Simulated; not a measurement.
# Ag2Al2Se4, PBE with spin-orbit coupling: a self-consistent calculation at fixed positions

Program: an electronic-structure code (development build), plane waves with its own PAW datasets. The cell is a known structure type with other elements put in, then strained and with its atoms displaced. It was generated, and needn't be a real material.

## Input

Lengths are in Å, energies in eV and positions fractional. Keys for the starting density, mixing and convergence are left out.

```yaml
crystal:
  lattice:
    - [-0.014149, 5.886598, 0.036997]
    - [5.933423, -0.014149, 0.018167]
    - [2.943273, 2.902898, -5.31283]
  atoms:
    - { symbol: Ag, position: [0.997273, 0.992131, 0.029899] }
    - { symbol: Ag, position: [0.783117, 0.24553, 0.422508] }
    - { symbol: Al, position: [0.502406, 0.507164, 0.004238] }
    - { symbol: Al, position: [0.298629, 0.748301, 0.474948] }
    - { symbol: Se, position: [0.32154, 0.39338, 0.776763] }
    - { symbol: Se, position: [0.622988, 0.119858, 0.264137] }
    - { symbol: Se, position: [0.849844, 0.820188, 0.779078] }
    - { symbol: Se, position: [0.187454, 0.597652, 0.247754] }
kpoints:
  mp_grid: { grid: [4, 4, 4], shift: [0.0, 0.5, 0.0] }
magnetization:
  noncollinear: true
  spin_orbit: true
scf:
  occupations: { method: gaussian, width: 0.0148 }
hamiltonian:
  pseudopotentials: { kind: paw_fr }
  xc: pbe
basis:
  ecutwfc: 420
```

## Result

- Free energy: -38139.3343 eV per cell, -4767.4168 eV per atom (its zero depends on the PAW datasets)
- Energy extrapolated to zero smearing: -38139.3343 eV per cell
- Valence electrons: 108
- k-points at the start of the run: 32
- Spin: spinor wavefunctions, with every site's spin moment under 0.01 μB

Electrons near each atom are the smooth valence density's integral over a sphere (radii in Å: Ag 1.40, Al 1.40, Se 1.40). The spheres may overlap, only waves up to 11 Å⁻¹ are summed, and the values aren't ionic charges.

| Atom | Electrons |
|---|---|
| Ag 1 | 18.16 |
| Ag 2 | 18.47 |
| Al 3 | 2.62 |
| Al 4 | 2.28 |
| Se 5 | 15.27 |
| Se 6 | 15.86 |
| Se 7 | 15.18 |
| Se 8 | 15.34 |

Long-wave Fourier components of the smooth valence density, as the integral over the cell of the density times exp(-iG·r), in electrons:

| h k l | d, Å | Re | Im |
|---|---|---|---|
| 0 0 1 | 5.340 | 5.54 | -11.3 |
| 0 1 0 | 5.200 | 8.93 | -11.4 |
| 1 0 0 | 5.183 | 15.1 | 10.4 |
| 0 1 1 | 5.173 | -0.35 | 8.65 |
| 1 0 1 | 5.128 | 18.7 | -11.2 |
| 1 -1 0 | 4.189 | 1.05 | 13.9 |
| 1 1 1 | 4.169 | 0.98 | -14.4 |
| 1 1 0 | 3.307 | 21.8 | 42.7 |
| 1 -1 -1 | 3.303 | 25.7 | -49.3 |
| 1 -1 1 | 3.289 | 35.5 | 43.5 |
| 1 1 2 | 3.265 | 19.8 | -40.1 |
| 1 0 -1 | 3.063 | 6.83 | -12.9 |
| 0 1 -1 | 3.061 | 20.4 | 18.4 |
| 0 1 2 | 3.044 | 27.3 | -11.7 |

This state isn't known to be the ground state.
